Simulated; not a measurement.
# B2Sn5Rh6, a composed functional: a self-consistent calculation at fixed positions

Program: an electronic-structure code (development build), plane waves with its own PAW datasets. The cell is a slab in vacuum. It was generated, and needn't be a real material.

## Input

Lengths are in Å, energies in eV and positions fractional. Keys for the starting density, mixing and convergence are left out.

```yaml
crystal:
  lattice:
    - [6.6825, 0.0, 0.0]
    - [3.34667, 5.760369, 0.0]
    - [0.0, 0.0, 21.30596199]
  atoms:
    - { symbol: B, position: [0.009442, 0.995256, 0.60000345] }
    - { symbol: Sn, position: [0.001116, 0.601972, 0.46738717] }
    - { symbol: Sn, position: [0.600454, 0.395626, 0.46452454] }
    - { symbol: Sn, position: [0.393917, 0.002785, 0.47028406] }
    - { symbol: B, position: [0.00332, 0.999682, 0.46647637] }
    - { symbol: Sn, position: [0.341193, 0.325356, 0.59862731] }
    - { symbol: Sn, position: [0.670017, 0.660713, 0.60105064] }
    - { symbol: Rh, position: [0.262972, 0.746388, 0.53665423] }
    - { symbol: Rh, position: [0.75775, 0.988399, 0.40029604] }
    - { symbol: Rh, position: [0.005149, 0.252457, 0.53370799] }
    - { symbol: Rh, position: [0.253487, 0.744855, 0.40010552] }
    - { symbol: Rh, position: [0.754217, 0.992619, 0.53533017] }
    - { symbol: Rh, position: [0.996515, 0.264678, 0.39894937] }
kpoints:
  mp_grid: { grid: [3, 3, 1], shift: [0.0, 0.0, 0.0] }
magnetization:
  spin_polarized: false
scf:
  occupations: { method: fermi_dirac, width: 0.1299 }
  lower_state_search: "off"
hamiltonian:
  pseudopotentials: { kind: paw }
  xc:
    exchange: { pbe: { weight: 1.0, kappa: 0.795, mu: 0.1939 } }
    correlation: lda
efield:
  axis: 3
  dipole_correction: true
  amplitude: 0.043
basis:
  ecutwfc: 420
```

## Result

- Free energy: -69216.7915 eV per cell, -5324.3686 eV per atom (its zero depends on the PAW datasets)
- Energy extrapolated to zero smearing: -69216.5387 eV per cell
- Valence electrons: 178
- k-points at the start of the run: 5
- Spin: not polarised

Electrons near each atom are the smooth valence density's integral over a sphere (radii in Å: B 1.15, Sn 1.40, Rh 1.40). The spheres may overlap, only waves up to 11 Å⁻¹ are summed, and the values aren't ionic charges.

| Atom | Electrons |
|---|---|
| B 1 | 2.50 |
| Sn 2 | 12.40 |
| Sn 3 | 12.35 |
| Sn 4 | 12.38 |
| B 5 | 3.00 |
| Sn 6 | 12.11 |
| Sn 7 | 12.10 |
| Rh 8 | 16.45 |
| Rh 9 | 16.22 |
| Rh 10 | 16.47 |
| Rh 11 | 16.22 |
| Rh 12 | 16.43 |
| Rh 13 | 16.18 |

Long-wave Fourier components of the smooth valence density, as its integral over the cell times exp(-iG·r), in electrons:

| h k l | d, Å | Re | Im |
|---|---|---|---|
| 0 0 1 | 21.306 | -158 | -9.76 |
| 0 0 2 | 10.653 | 107 | 14.8 |
| 0 0 3 | 7.102 | -46.3 | -12.5 |
| 1 1 0 | 5.783 | 13.6 | -0.60 |
| 1 0 0 | 5.778 | 15.2 | -0.31 |
| 0 1 0 | 5.760 | 13.5 | 1.06 |
| 1 1 1 | 5.581 | -11.9 | -8.96 |
| 1 1 -1 | 5.581 | -12.8 | 9.94 |
| 1 0 1 | 5.577 | -13.4 | -10.2 |
| 1 0 -1 | 5.577 | -13.9 | 11.2 |
| 0 1 1 | 5.561 | -12.4 | -9.29 |
| 0 1 -1 | 5.561 | -12.6 | 7.60 |
| 0 0 4 | 5.327 | -3.24 | 3.70 |
| 1 1 2 | 5.082 | 8.11 | 13.4 |

This state isn't known to be the ground state.
